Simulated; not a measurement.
# Mn6Sn6Zr, a composed functional: a self-consistent calculation at fixed positions

Program: an electronic-structure code (development build), plane waves with its own PAW datasets. The cell is a known structure type with other elements put in, at an estimated volume. It was generated, and needn't be a real material.

## Input

Lengths are in Å, energies in eV and positions fractional. Keys for the starting density, mixing and convergence are left out.

```yaml
crystal:
  lattice:
    - [2.749838, 4.762856, 0.0]
    - [-2.749838, 4.762856, 0.0]
    - [0.0, 0.0, 8.667712]
  atoms:
    - { symbol: Mn, position: [0.5, 0.5, 0.252] }
    - { symbol: Mn, position: [0.5, 0.0, 0.252] }
    - { symbol: Mn, position: [0.0, 0.5, 0.252] }
    - { symbol: Mn, position: [0.0, 0.5, 0.748] }
    - { symbol: Mn, position: [0.5, 0.0, 0.748] }
    - { symbol: Mn, position: [0.5, 0.5, 0.748] }
    - { symbol: Sn, position: [0.3333, 0.3334, 0.5] }
    - { symbol: Sn, position: [0.6666, 0.6667, 0.5] }
    - { symbol: Zr, position: [0.0, 0.0, 0.5] }
    - { symbol: Sn, position: [0.0, 0.0, 0.163] }
    - { symbol: Sn, position: [0.0, 0.0, 0.837] }
    - { symbol: Sn, position: [0.3333, 0.3334, 0.0] }
    - { symbol: Sn, position: [0.6666, 0.6667, 0.0] }
kpoints:
  mp_grid: { grid: [4, 4, 2], shift: [0.0, 0.0, 0.0] }
magnetization:
  spin_polarized: false
scf:
  occupations: { method: fermi_dirac, width: 0.0787 }
  lower_state_search: "off"
hamiltonian:
  pseudopotentials: { kind: paw }
  xc: { exchange: rpw86, correlation: lda }
basis:
  ecutwfc: 420
```

## Result

- Free energy: -64741.4637 eV per cell, -4980.1126 eV per atom (its zero depends on the PAW datasets)
- Energy extrapolated to zero smearing: -64741.1645 eV per cell
- Valence electrons: 186
- k-points at the start of the run: 14
- Spin: not polarised

Electrons near each atom are the smooth valence density's integral over a sphere (radii in Å: Mn 1.40, Sn 1.40, Zr 1.40). The spheres may overlap, only waves up to 11 Å⁻¹ are summed, and the values aren't ionic charges.

| Atom | Electrons |
|---|---|
| Mn 1 | 14.62 |
| Mn 2 | 14.62 |
| Mn 3 | 14.62 |
| Mn 4 | 14.62 |
| Mn 5 | 14.62 |
| Mn 6 | 14.62 |
| Sn 7 | 12.59 |
| Sn 8 | 12.59 |
| Zr 9 | 9.95 |
| Sn 10 | 12.44 |
| Sn 11 | 12.44 |
| Sn 12 | 12.49 |
| Sn 13 | 12.49 |

Long-wave Fourier components of the smooth valence density, as its integral over the cell times exp(-iG·r), in electrons:

| h k l | d, Å | Re | Im |
|---|---|---|---|
| 0 0 1 | 8.668 | 1.52 | 0.00 |
| 0 1 0 | 4.763 | -17.0 | 0.01 |
| 1 0 0 | 4.763 | -17.0 | -0.01 |
| 1 1 0 | 4.763 | -16.9 | 0.00 |
| 0 0 2 | 4.334 | -34.3 | 0.00 |
| 0 1 1 | 4.174 | 3.00 | 0.00 |
| 0 1 -1 | 4.174 | 3.00 | 0.00 |
| 1 0 1 | 4.174 | 3.00 | 0.00 |
| 1 0 -1 | 4.174 | 3.00 | 0.00 |
| 1 1 1 | 4.174 | 3.00 | 0.00 |
| 1 1 -1 | 4.174 | 3.00 | 0.00 |
| 0 1 2 | 3.205 | 2.90 | 0.01 |
| 0 1 -2 | 3.205 | 2.90 | 0.01 |
| 1 0 2 | 3.205 | 2.90 | -0.01 |

This state isn't known to be the ground state.
